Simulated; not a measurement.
# Cu2S2Fe2O2, PBE: a self-consistent calculation at fixed positions

Program: an electronic-structure code (development build), plane waves with its own PAW datasets. The cell is strained, with displaced atoms. It was generated, and needn't be a real material.

## Input

Lengths are in Å, energies in eV and positions fractional. Keys for the starting density, mixing and convergence are left out.

```yaml
crystal:
  lattice:
    - [3.827576, -0.001767, 0.001697]
    - [-0.001767, 3.826992, -0.002075]
    - [0.003839, -0.004693, 8.660742]
  atoms:
    - { symbol: Cu, position: [0.762204, 0.221956, 0.480515] }
    - { symbol: Cu, position: [0.245851, 0.753448, 0.494115] }
    - { symbol: S, position: [0.265034, 0.278438, 0.341157] }
    - { symbol: S, position: [0.752474, 0.75533, 0.642343] }
    - { symbol: Fe, position: [0.254786, 0.765371, 0.003857] }
    - { symbol: Fe, position: [0.774922, 0.254912, 0.998124] }
    - { symbol: O, position: [0.222884, 0.229209, 0.927332] }
    - { symbol: O, position: [0.788419, 0.792938, 0.071177] }
kpoints:
  mp_grid: { grid: [5, 5, 2], shift: [0.5, 0.5, 0.5] }
magnetization:
  spin_polarized: false
scf:
  occupations: { method: fermi_dirac }
  lower_state_search: "off"
hamiltonian:
  pseudopotentials: { kind: paw }
  xc: pbe
basis:
  ecutwfc: 420
```

## Result

- Free energy: -25146.3409 eV per cell, -3143.2926 eV per atom (its zero depends on the PAW datasets)
- Energy extrapolated to zero smearing: -25146.1264 eV per cell
- Valence electrons: 94
- k-points at the start of the run: 25
- Spin: not polarised

Electrons near each atom are the smooth valence density's integral over a sphere (radii in Å: Cu 1.40, S 1.32, Fe 1.40, O 0.95). The spheres may overlap, only waves up to 11 Å⁻¹ are summed, and the values aren't ionic charges.

| Atom | Electrons |
|---|---|
| Cu 1 | 18.84 |
| Cu 2 | 18.83 |
| S 3 | 5.39 |
| S 4 | 5.33 |
| Fe 5 | 15.94 |
| Fe 6 | 16.03 |
| O 7 | 5.63 |
| O 8 | 5.63 |

Long-wave Fourier components of the smooth valence density, as its integral over the cell times exp(-iG·r), in electrons:

| h k l | d, Å | Re | Im |
|---|---|---|---|
| 0 0 1 | 8.661 | -1.98 | -3.37 |
| 0 0 2 | 4.330 | 62.6 | 4.66 |
| 1 0 0 | 3.828 | 5.02 | -0.25 |
| 0 1 0 | 3.827 | 5.46 | 0.11 |
| 1 0 1 | 3.502 | 1.64 | -0.30 |
| 0 1 -1 | 3.502 | 1.69 | -0.70 |
| 1 0 -1 | 3.500 | 2.14 | -0.35 |
| 0 1 1 | 3.499 | -2.17 | -0.88 |
| 0 0 3 | 2.887 | 0.95 | -6.39 |
| 0 1 -2 | 2.869 | -9.51 | 1.34 |
| 1 0 2 | 2.869 | 11.9 | -0.18 |
| 1 0 -2 | 2.867 | -3.88 | 0.08 |
| 0 1 2 | 2.866 | 18.9 | 0.65 |
| 1 -1 0 | 2.708 | -36.0 | 3.96 |

This state isn't known to be the ground state.
